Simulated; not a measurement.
# CaO, RPBE: a self-consistent calculation at fixed positions

Program: an electronic-structure code (development build), plane waves with its own PAW datasets. The cell matches entry 1000044 of the Crystallography Open Database, at 0.999 times its volume per atom.

## Input

Lengths are in Å, energies in eV and positions fractional. Keys for the starting density, mixing and convergence are left out.

```yaml
crystal:
  lattice:
    - [0.0, 2.39883329, 2.39883329]
    - [2.39883329, 0.0, 2.39883329]
    - [2.39883329, 2.39883329, 0.0]
  atoms:
    - { symbol: Ca, position: [0.0, 0.0, 0.0] }
    - { symbol: O, position: [0.5, 0.5, 0.5] }
kpoints:
  mp_grid: { grid: [6, 6, 6], shift: [0.0, 0.0, 0.0] }
magnetization:
  spin_polarized: false
scf:
  occupations: { method: fermi_dirac, width: 0.0269 }
  lower_state_search: "off"
hamiltonian:
  pseudopotentials: { kind: paw }
  xc: rpbe
basis:
  ecutwfc: 420
```

## Result

- Free energy: -2393.6482 eV per cell, -1196.8241 eV per atom (its zero depends on the PAW datasets)
- Energy extrapolated to zero smearing: -2393.6482 eV per cell
- Valence electrons: 16
- k-points at the start of the run: 16
- Spin: not polarised

Electrons near each atom are the smooth valence density's integral over a sphere (radii in Å: Ca 1.40, O 0.95). The spheres may overlap, only waves up to 11 Å⁻¹ are summed, and the values aren't ionic charges.

| Atom | Electrons |
|---|---|
| Ca 1 | 8.67 |
| O 2 | 5.69 |

Long-wave Fourier components of the smooth valence density, as its integral over the cell times exp(-iG·r), in electrons:

| h k l | d, Å | Re | Im |
|---|---|---|---|
| 0 0 1 | 2.770 | 0.95 | 0.00 |
| 0 1 0 | 2.770 | 0.95 | 0.00 |
| 1 0 0 | 2.770 | 0.95 | 0.00 |
| 1 1 1 | 2.770 | 0.95 | 0.00 |
| 0 1 1 | 2.399 | 8.42 | 0.00 |
| 1 0 1 | 2.399 | 8.42 | 0.00 |
| 1 1 0 | 2.399 | 8.42 | 0.00 |
| 0 1 -1 | 1.696 | 4.93 | 0.00 |
| 1 0 -1 | 1.696 | 4.93 | 0.00 |
| 1 1 2 | 1.696 | 4.93 | 0.00 |
| 1 2 1 | 1.696 | 4.93 | 0.00 |
| 1 -1 0 | 1.696 | 4.93 | 0.00 |
| 2 1 1 | 1.696 | 4.93 | 0.00 |
| 0 1 2 | 1.447 | 0.21 | 0.00 |

This state isn't known to be the ground state.
